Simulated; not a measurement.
# Ce2Si2Os2, PBE: a self-consistent calculation at fixed positions

Program: an electronic-structure code (development build), plane waves with its own PAW datasets. The cell is strained, with displaced atoms. It was generated, and needn't be a real material.

## Input

Lengths are in Å, energies in eV and positions fractional. Keys for the starting density, mixing and convergence are left out.

```yaml
crystal:
  lattice:
    - [4.201348, -0.051488, -0.019187]
    - [-0.051488, 4.118405, -0.046753]
    - [-0.032031, -0.078049, 6.852134]
  atoms:
    - { symbol: Ce, position: [0.239278, 0.259647, 0.679843] }
    - { symbol: Ce, position: [0.758694, 0.759182, 0.318097] }
    - { symbol: Si, position: [0.255816, 0.234722, 0.173508] }
    - { symbol: Si, position: [0.762225, 0.751121, 0.826441] }
    - { symbol: Os, position: [0.755574, 0.254571, 0.995617] }
    - { symbol: Os, position: [0.239139, 0.742343, 0.993345] }
kpoints:
  mp_grid: { grid: [4, 5, 3], shift: [0.0, 0.0, 0.0] }
magnetization:
  spin_polarized: false
scf:
  occupations: { method: methfessel_paxton, width: 0.1565 }
  lower_state_search: "off"
hamiltonian:
  pseudopotentials: { kind: paw }
  xc: pbe
basis:
  ecutwfc: 420
```

## Result

- Free energy: -37195.1958 eV per cell, -6199.1993 eV per atom (its zero depends on the PAW datasets)
- Energy extrapolated to zero smearing: -37195.2014 eV per cell
- Valence electrons: 64
- k-points at the start of the run: 31
- Spin: not polarised

Electrons near each atom are the smooth valence density's integral over a sphere (radii in Å: Ce 1.40, Si 1.40, Os 1.40). The spheres may overlap, only waves up to 11 Å⁻¹ are summed, and the values aren't ionic charges.

| Atom | Electrons |
|---|---|
| Ce 1 | 9.45 |
| Ce 2 | 9.42 |
| Si 3 | 4.01 |
| Si 4 | 4.16 |
| Os 5 | 15.27 |
| Os 6 | 15.29 |

Long-wave Fourier components of the smooth valence density, as its integral over the cell times exp(-iG·r), in electrons:

| h k l | d, Å | Re | Im |
|---|---|---|---|
| 0 0 1 | 6.851 | 23.3 | 0.94 |
| 1 0 0 | 4.200 | 2.21 | 0.02 |
| 0 1 0 | 4.117 | -0.71 | 0.00 |
| 1 0 -1 | 3.596 | -7.16 | -0.20 |
| 1 0 1 | 3.565 | 8.79 | 0.38 |
| 0 1 -1 | 3.565 | -8.36 | 0.87 |
| 0 1 1 | 3.493 | 6.75 | -0.73 |
| 0 0 2 | 3.425 | 11.2 | 1.34 |
| 1 -1 0 | 2.977 | -7.05 | 0.20 |
| 1 1 0 | 2.904 | 7.03 | 0.95 |
| 1 -1 1 | 2.740 | -19.4 | -1.02 |
| 1 -1 -1 | 2.721 | -18.3 | 0.20 |
| 1 1 -1 | 2.696 | 18.2 | -0.26 |
| 1 0 -2 | 2.667 | 6.88 | -0.14 |

This state isn't known to be the ground state.
